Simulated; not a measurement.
# SbLuCo, r2SCAN: a self-consistent calculation at fixed positions

Program: an electronic-structure code (development build), plane waves with its own PAW datasets. The cell is a known structure type with other elements put in, then strained and with its atoms displaced. It was generated, and needn't be a real material.

## Input

Lengths are in Å, energies in eV and positions fractional. Keys for the starting density, mixing and convergence are left out.

```yaml
crystal:
  lattice:
    - [-0.009266, 3.173752, 3.185051]
    - [3.198898, -0.018321, 3.194106]
    - [3.189529, 3.173438, -0.008953]
  atoms:
    - { symbol: Sb, position: [0.011286, 0.01003, 0.977638] }
    - { symbol: Lu, position: [0.505105, 0.497036, 0.502959] }
    - { symbol: Co, position: [0.2683, 0.233383, 0.239681] }
kpoints:
  mp_grid: { grid: [5, 5, 5], shift: [0.5, 0.5, 0.5] }
magnetization:
  spin_polarized: false
scf:
  occupations: { method: gaussian, width: 0.2567 }
  lower_state_search: "off"
hamiltonian:
  pseudopotentials: { kind: paw }
  xc: r2scan
basis:
  ecutwfc: 500
```

## Result

- Free energy: -26375.9603 eV per cell, -8791.9868 eV per atom (its zero depends on the PAW datasets)
- Energy extrapolated to zero smearing: -26375.8978 eV per cell
- Valence electrons: 57
- k-points at the start of the run: 63
- Spin: not polarised

Electrons near each atom are the smooth valence density's integral over a sphere (radii in Å: Sb 1.40, Lu 1.40, Co 1.39). The spheres may overlap, only waves up to 11 Å⁻¹ are summed, and the values aren't ionic charges.

| Atom | Electrons |
|---|---|
| Sb 1 | 13.22 |
| Lu 2 | 22.93 |
| Co 3 | 16.75 |

Long-wave Fourier components of the smooth valence density, as its integral over the cell times exp(-iG·r), in electrons:

| h k l | d, Å | Re | Im |
|---|---|---|---|
| 0 1 0 | 3.700 | -7.30 | -14.9 |
| 1 0 0 | 3.686 | -10.4 | -14.0 |
| 0 0 1 | 3.685 | -7.92 | -12.1 |
| 1 1 1 | 3.671 | -9.48 | 14.6 |
| 0 1 1 | 3.199 | 14.2 | -1.48 |
| 1 1 0 | 3.194 | 14.0 | -1.35 |
| 1 0 1 | 3.183 | 14.0 | 0.40 |
| 1 -1 0 | 2.263 | 31.1 | -3.07 |
| 0 1 -1 | 2.261 | 31.2 | -0.41 |
| 1 2 1 | 2.260 | 31.2 | 1.10 |
| 1 0 -1 | 2.260 | 31.0 | -3.49 |
| 1 1 2 | 2.250 | 31.1 | 1.52 |
| 2 1 1 | 2.248 | 31.2 | -1.97 |
| 0 2 1 | 1.932 | -9.06 | 8.71 |

This state isn't known to be the ground state.
